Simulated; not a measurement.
# Cl6C2H2, Hartree-Fock: a self-consistent calculation at fixed positions

Program: an electronic-structure code (development build), plane waves with its own PAW datasets. The cell is a known structure type with other elements put in, at an estimated volume. It was generated, and needn't be a real material.

## Input

Lengths are in Å, energies in eV and positions fractional. Keys for the starting density, mixing and convergence are left out.

```yaml
crystal:
  lattice:
    - [3.055048, 5.291497, 0.0]
    - [-3.055048, 5.291497, 0.0]
    - [0.0, 0.0, 7.039816]
  atoms:
    - { symbol: Cl, position: [0.69118, 0.94259, 0.0] }
    - { symbol: Cl, position: [0.05741, 0.63377, 0.5] }
    - { symbol: Cl, position: [0.36623, 0.69118, 0.0] }
    - { symbol: Cl, position: [0.30882, 0.05741, 0.5] }
    - { symbol: Cl, position: [0.94259, 0.36623, 0.0] }
    - { symbol: Cl, position: [0.63377, 0.30882, 0.5] }
    - { symbol: C, position: [0.6667, 0.6666, 0.084] }
    - { symbol: C, position: [0.3334, 0.3333, 0.584] }
    - { symbol: H, position: [0.6667, 0.6666, 0.232] }
    - { symbol: H, position: [0.3334, 0.3333, 0.732] }
kpoints:
  mp_grid: { grid: [2, 2, 2], shift: [0, 0, 0] }
magnetization:
  spin_polarized: false
scf:
  occupations: { method: gaussian, width: 0.0971 }
hamiltonian:
  pseudopotentials: { kind: paw }
  xc: hf
basis:
  ecutwfc: 420
```

## Result

The hybrid ran on the mesh above. Its free energy and density were then corrected to a 4×4×3 mesh, by adding the change that a PBE run showed between the two meshes.

- Free energy: -6912.4011 eV per cell, -691.2401 eV per atom (its zero depends on the PAW datasets)
- Valence electrons: 52
- k-points at the start of the run: 8
- Spin: not polarised

Electrons near each atom are the smooth valence density's integral over a sphere (radii in Å: Cl 1.28, C 1.06, H 0.66). The spheres may overlap, only waves up to 11 Å⁻¹ are summed, and the values aren't ionic charges.

| Atom | Electrons |
|---|---|
| Cl 1 | 6.26 |
| Cl 2 | 6.26 |
| Cl 3 | 6.26 |
| Cl 4 | 6.26 |
| Cl 5 | 6.26 |
| Cl 6 | 6.26 |
| C 7 | 3.98 |
| C 8 | 3.98 |
| H 9 | 0.95 |
| H 10 | 0.95 |

Long-wave Fourier components of the smooth valence density, as its integral over the cell times exp(-iG·r), in electrons:

| h k l | d, Å | Re | Im |
|---|---|---|---|
| 0 1 0 | 5.292 | -4.97 | 0.00 |
| 1 0 0 | 5.292 | -4.97 | 0.00 |
| 1 1 0 | 5.292 | -4.97 | 0.00 |
| 0 1 1 | 4.230 | 3.62 | 9.59 |
| 0 1 -1 | 4.230 | -3.62 | 9.59 |
| 1 0 1 | 4.230 | 3.62 | 9.59 |
| 1 0 -1 | 4.230 | -3.62 | 9.59 |
| 1 1 1 | 4.230 | -3.63 | -9.59 |
| 1 1 -1 | 4.230 | 3.62 | -9.59 |
| 0 0 2 | 3.520 | 25.7 | -4.90 |
| 1 -1 0 | 3.055 | -4.06 | 0.00 |
| 1 2 0 | 3.055 | -4.06 | 0.00 |
| 2 1 0 | 3.055 | -4.06 | 0.00 |
| 0 1 2 | 2.931 | -1.04 | 1.85 |

This state isn't known to be the ground state.
